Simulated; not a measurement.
# H2ReLiEu, ωPBEh: a self-consistent calculation at fixed positions

Program: an electronic-structure code (development build), plane waves with its own PAW datasets. The cell is a crystal's, with a point defect. It was generated, and needn't be a real material.

## Input

Lengths are in Å, energies in eV and positions fractional. Keys for the starting density, mixing and convergence are left out.

```yaml
crystal:
  lattice:
    - [3.939983, -0.047056, -0.108044]
    - [-0.047056, 3.885464, 0.077513]
    - [-0.108044, 0.077513, 3.833043]
  atoms:
    - { symbol: H, position: [0.49474, 0.989546, 0.001053] }
    - { symbol: H, position: [0.987942, 0.509749, 0.993671] }
    - { symbol: Re, position: [0.990152, 0.994206, 0.500026], spin: 2.0 }
    - { symbol: Li, position: [0.994432, 0.992006, 0.002287] }
    - { symbol: Eu, position: [0.525519, 0.522035, 0.485411], spin: 7.0 }
kpoints:
  mp_grid: { grid: [3, 3, 3], shift: [0, 0, 0] }
magnetization:
  spin_polarized: true
scf:
  occupations: { method: fermi_dirac }
hamiltonian:
  pseudopotentials: { kind: paw }
  xc: wpbeh
basis:
  ecutwfc: 420
```

## Result

The hybrid ran on the mesh above. Its free energy and density were then corrected to a 5×5×5 mesh, by adding the change that a PBE run showed between the two meshes.

- Free energy: -19849.8292 eV per cell, -3969.9658 eV per atom (its zero depends on the PAW datasets)
- Valence electrons: 37
- k-points at the start of the run: 14
- Spin: collinear
- Total spin moment of the cell: about 5.2 μB

Electrons near each atom are the smooth valence density's integral over a sphere (radii in Å: H 0.66, Re 1.40, Li 1.40, Eu 1.40). The spheres may overlap, only waves up to 11 Å⁻¹ are summed, and the values aren't ionic charges. The spin moments are the program's own, from other spheres that don't overlap.

| Atom | Electrons | Spin moment, μB |
|---|---|---|
| H 1 | 0.56 | -0.01 |
| H 2 | 0.56 | 0.01 |
| Re 3 | 13.94 | -0.85 |
| Li 4 | 5.53 | -0.02 |
| Eu 5 | 15.19 | 6.52 |

Long-wave Fourier components of the smooth valence density, as its integral over the cell times exp(-iG·r), in electrons:

| h k l | d, Å | Re | Im |
|---|---|---|---|
| 1 0 0 | 3.935 | 1.02 | 2.69 |
| 0 1 0 | 3.882 | 1.00 | 2.25 |
| 0 0 1 | 3.826 | -18.3 | -1.10 |
| 1 0 -1 | 2.822 | 3.14 | -2.69 |
| 1 -1 0 | 2.795 | 17.3 | -0.10 |
| 0 1 1 | 2.780 | 3.39 | -0.59 |
| 1 1 0 | 2.733 | 16.5 | -1.77 |
| 0 1 -1 | 2.673 | 3.10 | -2.04 |
| 1 0 1 | 2.671 | 3.30 | -0.95 |
| 1 -1 -1 | 2.333 | -12.7 | 0.66 |
| 1 1 -1 | 2.235 | -11.5 | 2.25 |
| 1 1 1 | 2.213 | -11.7 | 0.92 |
| 1 -1 1 | 2.188 | -11.6 | -0.73 |
| 2 0 0 | 1.967 | 12.2 | -1.05 |

This state isn't known to be the ground state.
